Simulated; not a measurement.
# Rb4O6Tb2, PBE: a self-consistent calculation at fixed positions

Program: an electronic-structure code (development build), plane waves with its own PAW datasets. The cell is strained, with displaced atoms. It was generated, and needn't be a real material.

## Input

Lengths are in Å, energies in eV and positions fractional. Keys for the starting density, mixing and convergence are left out.

```yaml
crystal:
  lattice:
    - [5.40413, 3.814369, 0.006017]
    - [5.346856, -3.729814, -0.080231]
    - [0.041488, -0.071181, -6.146519]
  atoms:
    - { symbol: Rb, position: [0.474675, 0.192772, 0.756519] }
    - { symbol: Rb, position: [0.497329, 0.826755, 0.242551] }
    - { symbol: Rb, position: [0.810956, 0.530399, 0.746277] }
    - { symbol: Rb, position: [0.181175, 0.492987, 0.246275] }
    - { symbol: O, position: [0.360773, 0.642297, 0.846677] }
    - { symbol: O, position: [0.619171, 0.366229, 0.344937] }
    - { symbol: O, position: [0.11914, 0.135523, 0.988887] }
    - { symbol: O, position: [0.850307, 0.859012, 0.483118] }
    - { symbol: O, position: [0.863195, 0.859983, 0.003958] }
    - { symbol: O, position: [0.130406, 0.12358, 0.498933] }
    - { symbol: Tb, position: [0.07851, 0.894839, 0.761057] }
    - { symbol: Tb, position: [0.898298, 0.104146, 0.25361] }
kpoints:
  mp_grid: { grid: [3, 3, 3], shift: [0.0, 0.0, 0.0] }
magnetization:
  spin_polarized: false
scf:
  occupations: { method: fermi_dirac }
  lower_state_search: "off"
hamiltonian:
  pseudopotentials: { kind: paw }
  xc: pbe
basis:
  ecutwfc: 420
```

## Result

- Free energy: -36359.8681 eV per cell, -3029.9890 eV per atom (its zero depends on the PAW datasets)
- Energy extrapolated to zero smearing: -36359.1522 eV per cell
- Valence electrons: 110
- k-points at the start of the run: 14
- Spin: not polarised

Electrons near each atom are the smooth valence density's integral over a sphere (radii in Å: Rb 1.40, O 0.95, Tb 1.40). The spheres may overlap, only waves up to 11 Å⁻¹ are summed, and the values aren't ionic charges.

| Atom | Electrons |
|---|---|
| Rb 1 | 7.48 |
| Rb 2 | 7.49 |
| Rb 3 | 7.49 |
| Rb 4 | 7.49 |
| O 5 | 5.55 |
| O 6 | 5.52 |
| O 7 | 5.58 |
| O 8 | 5.57 |
| O 9 | 5.60 |
| O 10 | 5.58 |
| Tb 11 | 17.19 |
| Tb 12 | 17.13 |

Long-wave Fourier components of the smooth valence density, as its integral over the cell times exp(-iG·r), in electrons:

| h k l | d, Å | Re | Im |
|---|---|---|---|
| 1 0 0 | 6.220 | 26.3 | 1.28 |
| 0 0 1 | 6.145 | 1.44 | -0.47 |
| 0 1 0 | 6.129 | 25.3 | 1.52 |
| 1 1 0 | 5.375 | 26.7 | 2.66 |
| 0 1 1 | 4.399 | -13.7 | 4.66 |
| 1 0 -1 | 4.396 | -11.7 | -6.69 |
| 1 0 1 | 4.347 | 13.6 | -4.32 |
| 0 1 -1 | 4.282 | 14.7 | 5.94 |
| 1 1 1 | 4.074 | -0.32 | -0.66 |
| 1 1 -1 | 4.018 | 2.11 | 0.97 |
| 1 -1 0 | 3.771 | 22.1 | 0.18 |
| 2 1 0 | 3.256 | 9.45 | 0.61 |
| 1 -1 -1 | 3.248 | -32.8 | 2.21 |
| 1 2 0 | 3.217 | 7.38 | -1.48 |

This state isn't known to be the ground state.
